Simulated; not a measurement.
# V2Cl2O2, PBE with on-site exact exchange: a self-consistent calculation at fixed positions

Program: an electronic-structure code (development build), plane waves with its own PAW datasets. The cell is strained, with displaced atoms. It was generated, and needn't be a real material.

## Input

Lengths are in Å, energies in eV and positions fractional. Keys for the starting density, mixing and convergence are left out.

```yaml
crystal:
  lattice:
    - [3.825939, -0.021475, 0.142872]
    - [-0.018748, 3.078949, 0.035413]
    - [0.298974, 0.084884, 7.877576]
  symmetry: { detect: false, time_reversal: true }
  atoms:
    - { symbol: V, position: [0.982546, 0.501598, 0.103656], spin: 2.0 }
    - { symbol: V, position: [0.509057, 0.978201, 0.877673], spin: 2.0 }
    - { symbol: Cl, position: [0.021641, 0.019406, 0.329471] }
    - { symbol: Cl, position: [0.512387, 0.490291, 0.677775] }
    - { symbol: O, position: [0.981872, 0.986787, 0.963527] }
    - { symbol: O, position: [0.516184, 0.491408, 0.038689] }
kpoints:
  mp_grid: { grid: [5, 6, 3], shift: [0.5, 0.0, 0.0] }
magnetization:
  spin_polarized: true
scf:
  occupations: { method: gaussian, width: 0.0236 }
  lower_state_search: standard
hamiltonian:
  pseudopotentials: { kind: paw }
  xc: pbe
  hubbard:
    projectors: all-electron-ortho-atomic
    sites: [{ species: V, l: d, exx: { coeff: 0.22 } }]
basis:
  ecutwfc: 420
```

## Result

- Free energy: -9116.1083 eV per cell, -1519.3514 eV per atom (its zero depends on the PAW datasets)
- Energy extrapolated to zero smearing: -9116.1083 eV per cell
- Valence electrons: 52
- k-points at the start of the run: 46
- Spin: collinear
- Total spin moment of the cell: about 0.0 μB

Electrons near each atom are the smooth valence density's integral over a sphere (radii in Å: V 1.40, Cl 1.28, O 0.95). The spheres may overlap, only waves up to 11 Å⁻¹ are summed, and the values aren't ionic charges. The spin moments are the program's own, from other spheres that don't overlap.

| Atom | Electrons | Spin moment, μB |
|---|---|---|
| V 1 | 13.07 | -1.38 |
| V 2 | 12.90 | 1.45 |
| Cl 3 | 6.33 | -0.01 |
| Cl 4 | 6.44 | 0.01 |
| O 5 | 5.90 | -0.02 |
| O 6 | 5.87 | 0.01 |

Long-wave Fourier components of the smooth valence density, as its integral over the cell times exp(-iG·r), in electrons:

| h k l | d, Å | Re | Im |
|---|---|---|---|
| 0 0 1 | 7.859 | 23.4 | 1.05 |
| 0 0 2 | 3.930 | 6.55 | 0.54 |
| 1 0 0 | 3.817 | -0.11 | 2.39 |
| 1 0 1 | 3.540 | -0.10 | -14.8 |
| 1 0 -1 | 3.336 | 1.00 | 18.6 |
| 0 1 0 | 3.078 | -0.14 | 0.67 |
| 0 1 1 | 2.889 | -1.84 | 7.64 |
| 1 0 2 | 2.848 | 3.10 | -5.30 |
| 0 1 -1 | 2.844 | 0.21 | -5.15 |
| 1 0 -2 | 2.640 | 1.20 | 7.52 |
| 0 0 3 | 2.620 | 4.05 | -1.92 |
| 0 1 2 | 2.451 | -2.37 | 21.6 |
| 1 -1 0 | 2.412 | -1.32 | -0.32 |
| 0 1 -2 | 2.397 | -0.38 | -20.2 |

This state isn't known to be the ground state.
